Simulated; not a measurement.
# Ba2CoO6W, r2SCAN: a self-consistent calculation at fixed positions

Program: an electronic-structure code (development build), plane waves with its own PAW datasets. The cell is strained, with displaced atoms. It was generated, and needn't be a real material.

## Input

Lengths are in Å, energies in eV and positions fractional. Keys for the starting density, mixing and convergence are left out.

```yaml
crystal:
  lattice:
    - [-0.055593, 4.097029, 4.1824]
    - [4.018703, 0.079692, 4.047114]
    - [4.134529, 4.077569, -0.036134]
  atoms:
    - { symbol: Ba, position: [0.256124, 0.235665, 0.277236] }
    - { symbol: Ba, position: [0.687402, 0.804607, 0.750259] }
    - { symbol: Co, position: [0.035506, 0.963366, 0.984386] }
    - { symbol: O, position: [0.717291, 0.258656, 0.237994] }
    - { symbol: O, position: [0.270918, 0.719721, 0.214096] }
    - { symbol: O, position: [0.214397, 0.722528, 0.781263] }
    - { symbol: O, position: [0.766033, 0.26172, 0.751202] }
    - { symbol: O, position: [0.251855, 0.279369, 0.764813] }
    - { symbol: O, position: [0.731397, 0.755498, 0.276996] }
    - { symbol: W, position: [0.500451, 0.495686, 0.515575] }
kpoints:
  mp_grid: { grid: [4, 4, 4], shift: [0.5, 0.5, 0.5] }
magnetization:
  spin_polarized: false
scf:
  occupations: { method: fermi_dirac }
  lower_state_search: "off"
hamiltonian:
  pseudopotentials: { kind: paw }
  xc: r2scan
basis:
  ecutwfc: 500
```

## Result

- Free energy: -30875.5920 eV per cell, -3087.5592 eV per atom (its zero depends on the PAW datasets)
- Energy extrapolated to zero smearing: -30875.5129 eV per cell
- Valence electrons: 87
- k-points at the start of the run: 32
- Spin: not polarised

Electrons near each atom are the smooth valence density's integral over a sphere (radii in Å: Ba 1.40, Co 1.39, O 0.95, W 1.40). The spheres may overlap, only waves up to 11 Å⁻¹ are summed, and the values aren't ionic charges.

| Atom | Electrons |
|---|---|
| Ba 1 | 7.41 |
| Ba 2 | 7.43 |
| Co 3 | 16.98 |
| O 4 | 5.62 |
| O 5 | 5.70 |
| O 6 | 5.74 |
| O 7 | 5.67 |
| O 8 | 5.72 |
| O 9 | 5.68 |
| W 10 | 12.60 |

Long-wave Fourier components of the smooth valence density, as its integral over the cell times exp(-iG·r), in electrons:

| h k l | d, Å | Re | Im |
|---|---|---|---|
| 1 0 0 | 4.806 | 0.65 | -3.66 |
| 0 0 1 | 4.777 | 5.72 | 2.55 |
| 1 1 1 | 4.723 | 7.06 | 2.55 |
| 0 1 0 | 4.601 | 3.27 | 2.66 |
| 1 1 0 | 4.129 | 22.7 | 2.57 |
| 0 1 1 | 4.101 | 21.9 | 5.38 |
| 1 0 1 | 4.046 | 23.2 | -2.78 |
| 1 0 -1 | 2.973 | 16.5 | -7.58 |
| 2 1 1 | 2.926 | 16.0 | 4.32 |
| 1 1 2 | 2.903 | 16.6 | -4.92 |
| 1 -1 0 | 2.858 | 14.5 | -2.33 |
| 0 1 -1 | 2.855 | 15.6 | 3.51 |
| 1 2 1 | 2.851 | 15.7 | 3.81 |
| 2 1 0 | 2.527 | 9.55 | -2.05 |

This state isn't known to be the ground state.
